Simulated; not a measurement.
# Zr2SeN2, PBE: a self-consistent calculation at fixed positions

Program: an electronic-structure code (development build), plane waves with its own PAW datasets. The cell is a known structure type with other elements put in, then strained and with its atoms displaced. It was generated, and needn't be a real material.

## Input

Lengths are in Å, energies in eV and positions fractional. Keys for the starting density, mixing and convergence are left out.

```yaml
crystal:
  lattice:
    - [1.827886, 3.158467, 0.010403]
    - [-1.82913, 3.159185, -0.01367]
    - [0.042817, -0.003355, 6.491643]
  atoms:
    - { symbol: Zr, position: [0.674894, 0.658523, 0.291075] }
    - { symbol: Zr, position: [0.339186, 0.331061, 0.719697] }
    - { symbol: Se, position: [0.018993, 0.985507, 0.998134] }
    - { symbol: "N", position: [0.681075, 0.665433, 0.627502] }
    - { symbol: "N", position: [0.307613, 0.332057, 0.381965] }
kpoints:
  mp_grid: { grid: [6, 6, 3], shift: [0.5, 0.5, 0.5] }
magnetization:
  spin_polarized: false
scf:
  occupations: { method: fermi_dirac }
  lower_state_search: "off"
hamiltonian:
  pseudopotentials: { kind: paw }
  xc: pbe
basis:
  ecutwfc: 420
```

## Result

- Free energy: -14612.2332 eV per cell, -2922.4466 eV per atom (its zero depends on the PAW datasets)
- Energy extrapolated to zero smearing: -14612.2331 eV per cell
- Valence electrons: 50
- k-points at the start of the run: 54
- Spin: not polarised

Electrons near each atom are the smooth valence density's integral over a sphere (radii in Å: Zr 1.40, Se 1.40, N 1.02). The spheres may overlap, only waves up to 11 Å⁻¹ are summed, and the values aren't ionic charges.

| Atom | Electrons |
|---|---|
| Zr 1 | 10.21 |
| Zr 2 | 10.22 |
| Se 3 | 15.32 |
| N 4 | 4.97 |
| N 5 | 4.97 |

Long-wave Fourier components of the smooth valence density, as the integral over the cell of the density times exp(-iG·r), in electrons:

| h k l | d, Å | Re | Im |
|---|---|---|---|
| 0 0 1 | 6.491 | 3.41 | 0.53 |
| 0 0 2 | 3.246 | 0.17 | 1.04 |
| 0 1 0 | 3.165 | 1.13 | 0.79 |
| 1 0 0 | 3.164 | 2.20 | -1.19 |
| 1 1 0 | 3.159 | 0.71 | -0.44 |
| 0 1 -1 | 2.859 | 9.13 | 0.55 |
| 1 0 1 | 2.857 | 18.7 | -1.99 |
| 1 1 -1 | 2.841 | 20.3 | -0.24 |
| 1 1 1 | 2.839 | 9.07 | 0.30 |
| 1 0 -1 | 2.832 | 8.54 | -0.89 |
| 0 1 1 | 2.832 | 19.3 | 1.10 |
| 0 1 -2 | 2.280 | 11.0 | 0.98 |
| 1 0 2 | 2.278 | 14.0 | -0.99 |
| 1 1 -2 | 2.265 | 13.3 | 0.00 |

This state isn't known to be the ground state.
